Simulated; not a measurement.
# Zn2Nd4Ni4, PBE: a self-consistent calculation at fixed positions

Program: an electronic-structure code (development build), plane waves with its own PAW datasets. The cell is disordered. It was generated, and needn't be a real material.

## Input

Lengths are in Å, energies in eV and positions fractional. Keys for the starting density, mixing and convergence are left out.

```yaml
crystal:
  lattice:
    - [6.204887, -3.492573, 0.03958]
    - [1.173983, 5.191192, 1.199663]
    - [1.883695, 0.001236, 6.142713]
  atoms:
    - { symbol: Zn, position: [0.457112, 0.101045, 0.363242] }
    - { symbol: Zn, position: [0.776673, 0.128756, 0.041623] }
    - { symbol: Nd, position: [0.776667, 0.182, 0.567205] }
    - { symbol: Nd, position: [0.06001, 0.699229, 0.658328] }
    - { symbol: Nd, position: [0.578899, 0.647514, 0.4492] }
    - { symbol: Nd, position: [0.571651, 0.56699, 0.969159] }
    - { symbol: Ni, position: [0.215168, 0.415838, 0.369877] }
    - { symbol: Ni, position: [0.961046, 0.751642, 0.09789] }
    - { symbol: Ni, position: [0.100361, 0.376105, 0.060702] }
    - { symbol: Ni, position: [0.273165, 0.159691, 0.840365] }
kpoints:
  mp_grid: { grid: [3, 4, 3], shift: [0.5, 0.0, 0.0] }
magnetization:
  spin_polarized: false
scf:
  occupations: { method: fermi_dirac }
  lower_state_search: "off"
hamiltonian:
  pseudopotentials: { kind: paw }
  xc: pbe
basis:
  ecutwfc: 420
```

## Result

- Free energy: -59313.3551 eV per cell, -5931.3355 eV per atom (its zero depends on the PAW datasets)
- Energy extrapolated to zero smearing: -59312.2691 eV per cell
- Valence electrons: 152
- k-points at the start of the run: 19
- Spin: not polarised

Electrons near each atom are the smooth valence density's integral over a sphere (radii in Å: Zn 1.40, Nd 1.40, Ni 1.38). The spheres may overlap, only waves up to 11 Å⁻¹ are summed, and the values aren't ionic charges.

| Atom | Electrons |
|---|---|
| Zn 1 | 11.41 |
| Zn 2 | 11.40 |
| Nd 3 | 11.66 |
| Nd 4 | 11.60 |
| Nd 5 | 11.75 |
| Nd 6 | 11.67 |
| Ni 7 | 17.52 |
| Ni 8 | 17.41 |
| Ni 9 | 17.56 |
| Ni 10 | 17.32 |

Long-wave Fourier components of the smooth valence density, as its integral over the cell times exp(-iG·r), in electrons:

| h k l | d, Å | Re | Im |
|---|---|---|---|
| 1 0 0 | 6.369 | 14.5 | -13.4 |
| 0 0 1 | 5.755 | 14.1 | -12.3 |
| 1 0 1 | 5.348 | 23.3 | -0.61 |
| 0 1 0 | 4.862 | -15.4 | -17.8 |
| 1 -1 0 | 4.842 | 10.4 | 7.06 |
| 0 1 1 | 4.671 | 1.37 | 9.76 |
| 1 -1 -1 | 3.890 | -4.35 | -8.10 |
| 1 0 -1 | 3.658 | 20.4 | 4.20 |
| 1 1 1 | 3.654 | 8.36 | 9.33 |
| 1 -1 1 | 3.544 | 27.9 | -2.21 |
| 2 0 1 | 3.352 | 4.34 | -13.5 |
| 1 1 0 | 3.311 | -27.8 | 20.8 |
| 2 -1 0 | 3.291 | -12.9 | -11.1 |
| 2 0 0 | 3.185 | -3.68 | -15.1 |

This state isn't known to be the ground state.
